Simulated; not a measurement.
# O6Ga2In2, r2SCAN: a self-consistent calculation at fixed positions

Program: an electronic-structure code (development build), plane waves with its own PAW datasets. The cell is strained, with displaced atoms. It was generated, and needn't be a real material.

## Input

Lengths are in Å, energies in eV and positions fractional. Keys for the starting density, mixing and convergence are left out.

```yaml
crystal:
  lattice:
    - [1.561794, 2.832136, -0.006323]
    - [-1.660474, 2.889109, 0.025485]
    - [-0.115693, 0.040238, 11.634584]
  atoms:
    - { symbol: O, position: [0.370718, 0.332084, 0.091184] }
    - { symbol: O, position: [0.66454, 0.68466, 0.588953] }
    - { symbol: O, position: [0.323952, 0.349792, 0.417698] }
    - { symbol: O, position: [0.659204, 0.667656, 0.925219] }
    - { symbol: O, position: [0.019751, 0.015497, 0.247788] }
    - { symbol: O, position: [0.983833, 0.030782, 0.743697] }
    - { symbol: Ga, position: [0.323412, 0.308246, 0.257833] }
    - { symbol: Ga, position: [0.661784, 0.679322, 0.753692] }
    - { symbol: In, position: [0.994312, 0.98485, 0.982857] }
    - { symbol: In, position: [0.979405, 0.98171, 0.512071] }
kpoints:
  mp_grid: { grid: [6, 6, 2], shift: [0.5, 0.5, 0.0] }
magnetization:
  spin_polarized: false
scf:
  occupations: { method: gaussian, width: 0.0127 }
  lower_state_search: "off"
hamiltonian:
  pseudopotentials: { kind: paw }
  xc: r2scan
basis:
  ecutwfc: 500
```

## Result

- Free energy: -22217.2869 eV per cell, -2221.7287 eV per atom (its zero depends on the PAW datasets)
- Energy extrapolated to zero smearing: -22217.2869 eV per cell
- Valence electrons: 88
- k-points at the start of the run: 36
- Spin: not polarised

Electrons near each atom are the smooth valence density's integral over a sphere (radii in Å: O 0.95, Ga 1.40, In 1.40). The spheres may overlap, only waves up to 11 Å⁻¹ are summed, and the values aren't ionic charges.

| Atom | Electrons |
|---|---|
| O 1 | 5.75 |
| O 2 | 5.90 |
| O 3 | 5.82 |
| O 4 | 5.92 |
| O 5 | 5.88 |
| O 6 | 5.85 |
| Ga 7 | 13.47 |
| Ga 8 | 13.23 |
| In 9 | 11.99 |
| In 10 | 11.87 |

Long-wave Fourier components of the smooth valence density, as the integral over the cell of the density times exp(-iG·r), in electrons:

| h k l | d, Å | Re | Im |
|---|---|---|---|
| 0 0 1 | 11.633 | -0.41 | 1.83 |
| 0 0 2 | 5.816 | -1.62 | 0.80 |
| 0 0 3 | 3.878 | 1.44 | 4.74 |
| 0 0 4 | 2.908 | 30.7 | 0.52 |
| 1 1 0 | 2.859 | 4.35 | 0.95 |
| 0 1 0 | 2.849 | 7.55 | 0.43 |
| 1 1 1 | 2.781 | 21.9 | 0.33 |
| 0 1 1 | 2.780 | -23.3 | 1.48 |
| 1 1 -1 | 2.773 | -19.4 | -3.44 |
| 1 0 0 | 2.765 | 4.81 | 1.04 |
| 0 1 -1 | 2.754 | 23.0 | -0.78 |
| 1 0 -1 | 2.699 | 22.1 | -0.20 |
| 1 0 1 | 2.682 | -24.0 | 1.57 |
| 0 1 2 | 2.579 | 7.73 | 2.46 |

This state isn't known to be the ground state.
